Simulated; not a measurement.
# Al2Se4Hg, PBE: a self-consistent calculation at fixed positions

Program: an electronic-structure code (development build), plane waves with its own PAW datasets. The cell is a crystal's, with a point defect. It was generated, and needn't be a real material.

## Input

Lengths are in Å, energies in eV and positions fractional. Keys for the starting density, mixing and convergence are left out.

```yaml
crystal:
  lattice:
    - [0.008946, 5.747767, 0.010588]
    - [5.758263, 0.008946, -0.033177]
    - [2.914816, 2.868395, -5.443493]
  atoms:
    - { symbol: Al, position: [0.755589, 0.253078, 0.483462] }
    - { symbol: Se, position: [0.010724, 0.017385, 0.983977] }
    - { symbol: Se, position: [0.420039, 0.455696, 0.668076] }
    - { symbol: Hg, position: [0.605481, 0.134903, 0.286783] }
    - { symbol: Se, position: [0.847162, 0.846023, 0.727781] }
    - { symbol: Se, position: [0.129904, 0.569453, 0.286381] }
    - { symbol: Al, position: [0.468582, 0.485348, 0.030641] }
kpoints:
  mp_grid: { grid: [4, 4, 4], shift: [0.5, 0.5, 0.5] }
magnetization:
  spin_polarized: false
scf:
  occupations: { method: fermi_dirac }
  lower_state_search: "off"
hamiltonian:
  pseudopotentials: { kind: paw }
  xc: pbe
basis:
  ecutwfc: 420
```

## Result

- Free energy: -36764.6043 eV per cell, -5252.0863 eV per atom (its zero depends on the PAW datasets)
- Energy extrapolated to zero smearing: -36764.5563 eV per cell
- Valence electrons: 90
- k-points at the start of the run: 32
- Spin: not polarised

Electrons near each atom are the smooth valence density's integral over a sphere (radii in Å: Al 1.40, Se 1.40, Hg 1.40). The spheres may overlap, only waves up to 11 Å⁻¹ are summed, and the values aren't ionic charges.

| Atom | Electrons |
|---|---|
| Al 1 | 2.69 |
| Se 2 | 14.78 |
| Se 3 | 14.93 |
| Hg 4 | 18.84 |
| Se 5 | 15.00 |
| Se 6 | 15.20 |
| Al 7 | 2.36 |

Long-wave Fourier components of the smooth valence density, as its integral over the cell times exp(-iG·r), in electrons:

| h k l | d, Å | Re | Im |
|---|---|---|---|
| 0 0 1 | 5.432 | -2.11 | -3.27 |
| 0 1 1 | 5.112 | 3.21 | 1.16 |
| 1 0 0 | 5.088 | 4.27 | 5.26 |
| 1 0 1 | 5.073 | 12.7 | 1.37 |
| 0 1 0 | 5.064 | 5.12 | -2.44 |
| 1 1 1 | 4.074 | 17.0 | -5.07 |
| 1 -1 0 | 4.061 | 11.0 | 5.31 |
| 1 -1 -1 | 3.270 | 11.3 | -46.3 |
| 1 1 2 | 3.268 | 15.4 | -43.6 |
| 1 1 0 | 3.251 | 12.3 | 41.2 |
| 1 -1 1 | 3.236 | 10.4 | 43.9 |
| 0 1 2 | 3.082 | 13.7 | 4.59 |
| 1 0 -1 | 3.069 | 19.3 | -1.32 |
| 1 0 2 | 3.059 | 9.29 | 1.75 |

This state isn't known to be the ground state.
